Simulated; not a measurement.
# La2Tl2Se6Zn2, r2SCAN: a self-consistent calculation at fixed positions

Program: an electronic-structure code (development build), plane waves with its own PAW datasets. The cell is a known structure type with other elements put in, at an estimated volume. It was generated, and needn't be a real material.

## Input

Lengths are in Å, energies in eV and positions fractional. Keys for the starting density, mixing and convergence are left out.

```yaml
crystal:
  lattice:
    - [4.003808, 0.0, 0.0]
    - [2.001904, -7.670044, 0.0]
    - [0.0, 0.0, -10.570828]
  atoms:
    - { symbol: La, position: [0.0, 0.0, 0.0] }
    - { symbol: La, position: [0.0, 0.0, 0.5] }
    - { symbol: Tl, position: [0.74104, 0.51792, 0.75] }
    - { symbol: Tl, position: [0.25896, 0.48208, 0.25] }
    - { symbol: Se, position: [0.38157, 0.23686, 0.94264] }
    - { symbol: Se, position: [0.61843, 0.76314, 0.44264] }
    - { symbol: Se, position: [0.61843, 0.76314, 0.05736] }
    - { symbol: Se, position: [0.38157, 0.23686, 0.55736] }
    - { symbol: Se, position: [0.05452, 0.89096, 0.75] }
    - { symbol: Se, position: [0.94548, 0.10904, 0.25] }
    - { symbol: Zn, position: [0.45965, 0.0807, 0.75] }
    - { symbol: Zn, position: [0.54035, 0.9193, 0.25] }
kpoints:
  mp_grid: { grid: [5, 3, 2], shift: [0.0, 0.5, 0.0] }
magnetization:
  spin_polarized: false
scf:
  occupations: { method: gaussian, width: 0.0161 }
  lower_state_search: "off"
hamiltonian:
  pseudopotentials: { kind: paw }
  xc: r2scan
basis:
  ecutwfc: 500
```

## Result

- Free energy: -74980.1876 eV per cell, -6248.3490 eV per atom (its zero depends on the PAW datasets)
- Energy extrapolated to zero smearing: -74980.1876 eV per cell
- Valence electrons: 168
- k-points at the start of the run: 16
- Spin: not polarised

Electrons near each atom are the smooth valence density's integral over a sphere (radii in Å: La 1.40, Tl 1.40, Se 1.40, Zn 1.40). The spheres may overlap, only waves up to 11 Å⁻¹ are summed, and the values aren't ionic charges.

| Atom | Electrons |
|---|---|
| La 1 | 8.42 |
| La 2 | 8.42 |
| Tl 3 | 11.11 |
| Tl 4 | 11.11 |
| Se 5 | 15.21 |
| Se 6 | 15.21 |
| Se 7 | 15.21 |
| Se 8 | 15.21 |
| Se 9 | 15.28 |
| Se 10 | 15.28 |
| Zn 11 | 11.50 |
| Zn 12 | 11.50 |

Long-wave Fourier components of the smooth valence density, as its integral over the cell times exp(-iG·r), in electrons:

| h k l | d, Å | Re | Im |
|---|---|---|---|
| 0 1 0 | 7.670 | 43.1 | 0.00 |
| 0 1 1 | 6.208 | 10.2 | 0.00 |
| 0 1 -1 | 6.208 | -10.2 | 0.00 |
| 0 0 2 | 5.285 | -11.8 | 0.00 |
| 0 1 2 | 4.352 | -2.97 | 0.00 |
| 0 1 -2 | 4.352 | -2.97 | 0.00 |
| 1 0 0 | 3.874 | -21.1 | 0.00 |
| 1 1 0 | 3.874 | -21.1 | 0.00 |
| 0 2 0 | 3.835 | -6.48 | 0.00 |
| 1 0 1 | 3.637 | 8.13 | 0.00 |
| 1 0 -1 | 3.637 | -8.13 | 0.00 |
| 1 1 1 | 3.637 | -8.13 | 0.00 |
| 1 1 -1 | 3.637 | 8.13 | 0.00 |
| 0 2 1 | 3.605 | -1.81 | 0.00 |

This state isn't known to be the ground state.
